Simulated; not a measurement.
# TlCrF4, LDA with spin-orbit coupling: a self-consistent calculation at fixed positions

Program: an electronic-structure code (development build), plane waves with its own PAW datasets. The cell is a known structure type with other elements put in, at an estimated volume. It was generated, and needn't be a real material.

## Input

Lengths are in Å, energies in eV and positions fractional. Keys for the starting density, mixing and convergence are left out.

```yaml
crystal:
  lattice:
    - [3.60282006, 0.0, 0.0]
    - [0.0, 3.60282006, 0.0]
    - [0.0, 0.0, 6.33218443]
  atoms:
    - { symbol: Tl, position: [0.5, 0.5, 0.5] }
    - { symbol: Cr, position: [0.0, 0.0, 0.0], spin: 3, spin_axis: [1.0, 0.0, 0.0] }
    - { symbol: F, position: [0.5, 0.0, 0.0] }
    - { symbol: F, position: [0.0, 0.5, 0.0] }
    - { symbol: F, position: [0.0, 0.0, 0.2737] }
    - { symbol: F, position: [0.0, 0.0, 0.7263] }
kpoints:
  mp_grid: { grid: [5, 5, 3], shift: [0.5, 0.5, 0.0] }
magnetization:
  noncollinear: true
  spin_orbit: true
scf:
  occupations: { method: fermi_dirac, width: 0.0183 }
hamiltonian:
  pseudopotentials: { kind: paw_fr }
  xc: lda
basis:
  ecutwfc: 420
```

## Result

- Free energy: -17680.4495 eV per cell, -2946.7416 eV per atom (its zero depends on the PAW datasets)
- Energy extrapolated to zero smearing: -17680.4493 eV per cell
- Valence electrons: 55
- k-points at the start of the run: 18
- Spin: spinor wavefunctions
- Total spin moment of the cell: about (3.0, 0.0, 0.0) μB

Electrons near each atom are the smooth valence density's integral over a sphere (radii in Å: Tl 1.40, Cr 1.40, F 0.96). The spheres may overlap, only waves up to 11 Å⁻¹ are summed, and the values aren't ionic charges. The spin moments are the program's own, under a smooth weight round each atom that overlaps its neighbours', so an atom can show some of a neighbour's spin and they needn't add up to the total.

| Atom | Electrons | Spin moment (x, y, z), μB |
|---|---|---|
| Tl 1 | 11.09 | 0.02, 0.00, 0.00 |
| Cr 2 | 16.24 | 2.46, 0.00, 0.00 |
| F 3 | 6.83 | 0.49, 0.00, 0.00 |
| F 4 | 6.83 | 0.49, 0.00, 0.00 |
| F 5 | 6.75 | 0.32, 0.00, 0.00 |
| F 6 | 6.75 | 0.32, 0.00, 0.00 |

Long-wave Fourier components of the smooth valence density, as its integral over the cell times exp(-iG·r), in electrons:

| h k l | d, Å | Re | Im |
|---|---|---|---|
| 0 0 1 | 6.332 | 12.8 | 0.00 |
| 0 1 0 | 3.603 | 14.0 | 0.00 |
| 1 0 0 | 3.603 | 14.0 | 0.00 |
| 0 0 2 | 3.166 | 17.3 | 0.00 |
| 0 1 1 | 3.131 | 15.0 | 0.00 |
| 0 1 -1 | 3.131 | 15.0 | 0.00 |
| 1 0 1 | 3.131 | 15.0 | 0.00 |
| 1 0 -1 | 3.131 | 15.0 | 0.00 |
| 1 1 0 | 2.548 | 14.0 | 0.00 |
| 1 -1 0 | 2.548 | 14.0 | 0.00 |
| 0 1 2 | 2.378 | -6.33 | 0.00 |
| 0 1 -2 | 2.378 | -6.33 | 0.00 |
| 1 0 2 | 2.378 | -6.33 | 0.00 |
| 1 0 -2 | 2.378 | -6.33 | 0.00 |

This state isn't known to be the ground state.
